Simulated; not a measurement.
# TbBAu3, PBE: a self-consistent calculation at fixed positions

Program: an electronic-structure code (development build), plane waves with its own PAW datasets. The cell is a known structure type with other elements put in, then strained and with its atoms displaced. It was generated, and needn't be a real material.

## Input

Lengths are in Å, energies in eV and positions fractional. Keys for the starting density, mixing and convergence are left out.

```yaml
crystal:
  lattice:
    - [4.340078, 0.000704, 0.001357]
    - [0.000704, 4.340666, -0.001806]
    - [0.001357, -0.001806, 4.33417]
  atoms:
    - { symbol: Tb, position: [0.958165, 0.979955, 0.987924] }
    - { symbol: B, position: [0.512216, 0.47924, 0.529585] }
    - { symbol: Au, position: [0.992418, 0.53398, 0.499558] }
    - { symbol: Au, position: [0.484189, 0.003868, 0.517434] }
    - { symbol: Au, position: [0.49087, 0.496606, 0.021063] }
kpoints:
  mp_grid: { grid: [4, 4, 4], shift: [0.0, 0.0, 0.5] }
magnetization:
  spin_polarized: false
scf:
  occupations: { method: fermi_dirac }
  lower_state_search: "off"
hamiltonian:
  pseudopotentials: { kind: paw }
  xc: pbe
basis:
  ecutwfc: 420
```

## Result

- Free energy: -49543.3181 eV per cell, -9908.6636 eV per atom (its zero depends on the PAW datasets)
- Energy extrapolated to zero smearing: -49542.8663 eV per cell
- Valence electrons: 79
- k-points at the start of the run: 32
- Spin: not polarised

Electrons near each atom are the smooth valence density's integral over a sphere (radii in Å: Tb 1.40, B 1.15, Au 1.40). The spheres may overlap, only waves up to 11 Å⁻¹ are summed, and the values aren't ionic charges.

| Atom | Electrons |
|---|---|
| Tb 1 | 16.97 |
| B 2 | 3.28 |
| Au 3 | 18.12 |
| Au 4 | 18.14 |
| Au 5 | 18.13 |

Long-wave Fourier components of the smooth valence density, as its integral over the cell times exp(-iG·r), in electrons:

| h k l | d, Å | Re | Im |
|---|---|---|---|
| 0 1 0 | 4.341 | -2.16 | 4.05 |
| 1 0 0 | 4.340 | -2.83 | 2.35 |
| 0 0 1 | 4.334 | -2.43 | 1.13 |
| 1 1 0 | 3.070 | 0.59 | 6.64 |
| 1 -1 0 | 3.069 | 1.68 | -2.87 |
| 0 1 -1 | 3.068 | 1.14 | -4.34 |
| 1 0 1 | 3.068 | 0.65 | 3.73 |
| 1 0 -1 | 3.066 | 1.08 | 2.05 |
| 0 1 1 | 3.066 | 0.99 | 2.75 |
| 1 -1 1 | 2.506 | 37.6 | 4.28 |
| 1 1 -1 | 2.505 | 37.2 | 5.00 |
| 1 1 1 | 2.505 | 36.9 | 2.16 |
| 1 -1 -1 | 2.503 | 37.4 | 7.02 |
| 0 2 0 | 2.170 | 32.2 | -1.07 |

This state isn't known to be the ground state.
